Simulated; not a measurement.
# PdCoO2, PBE0: a self-consistent calculation at fixed positions

Program: an electronic-structure code (development build), plane waves with its own PAW datasets. The cell is strained, with displaced atoms. It was generated, and needn't be a real material.

## Input

Lengths are in Å, energies in eV and positions fractional. Keys for the starting density, mixing and convergence are left out.

```yaml
crystal:
  lattice:
    - [1.475547, 2.493901, 0.062492]
    - [-1.32316, 2.40592, 0.025681]
    - [0.026321, -1.526629, 5.916025]
  atoms:
    - { symbol: Pd, position: [0.004574, 0.004345, 0.001726] }
    - { symbol: Co, position: [0.509076, 0.485376, 0.499652] }
    - { symbol: O, position: [0.08427, 0.068011, 0.332822] }
    - { symbol: O, position: [0.888846, 0.878217, 0.672133] }
kpoints:
  mp_grid: { grid: [4, 5, 2], shift: [0, 0, 0] }
magnetization:
  spin_polarized: false
scf:
  occupations: { method: fermi_dirac, width: 0.0291 }
hamiltonian:
  pseudopotentials: { kind: paw }
  xc: pbe0
basis:
  ecutwfc: 420
```

## Result

The hybrid ran on the mesh above. Its free energy and density were then corrected to a 7×8×3 mesh, by adding the change that a PBE run showed between the two meshes.

- Free energy: -13232.2890 eV per cell, -3308.0723 eV per atom (its zero depends on the PAW datasets)
- Valence electrons: 47
- k-points at the start of the run: 22
- Spin: not polarised

Electrons near each atom are the smooth valence density's integral over a sphere (radii in Å: Pd 1.40, Co 1.39, O 0.95). The spheres may overlap, only waves up to 11 Å⁻¹ are summed, and the values aren't ionic charges.

| Atom | Electrons |
|---|---|
| Pd 1 | 17.51 |
| Co 2 | 18.01 |
| O 3 | 5.83 |
| O 4 | 5.79 |

Long-wave Fourier components of the smooth valence density, as its integral over the cell times exp(-iG·r), in electrons:

| h k l | d, Å | Re | Im |
|---|---|---|---|
| 0 0 1 | 5.941 | -4.91 | -0.12 |
| 0 0 2 | 2.971 | 19.3 | -0.05 |
| 1 0 0 | 2.483 | 4.78 | 0.89 |
| 1 1 -1 | 2.411 | 3.03 | 0.51 |
| 1 1 0 | 2.379 | 22.6 | 0.52 |
| 1 0 -1 | 2.377 | 20.9 | -0.71 |
| 0 1 0 | 2.342 | 4.22 | -0.23 |
| 0 1 -1 | 2.287 | 20.0 | 0.93 |
| 1 0 1 | 2.213 | 12.7 | -1.35 |
| 1 1 -2 | 2.113 | 11.9 | -1.76 |
| 0 1 1 | 2.085 | 12.1 | -0.24 |
| 1 1 1 | 2.050 | -8.07 | -2.32 |
| 1 0 -2 | 2.006 | -7.59 | -0.11 |
| 0 0 3 | 1.980 | 3.98 | -0.58 |

This state isn't known to be the ground state.
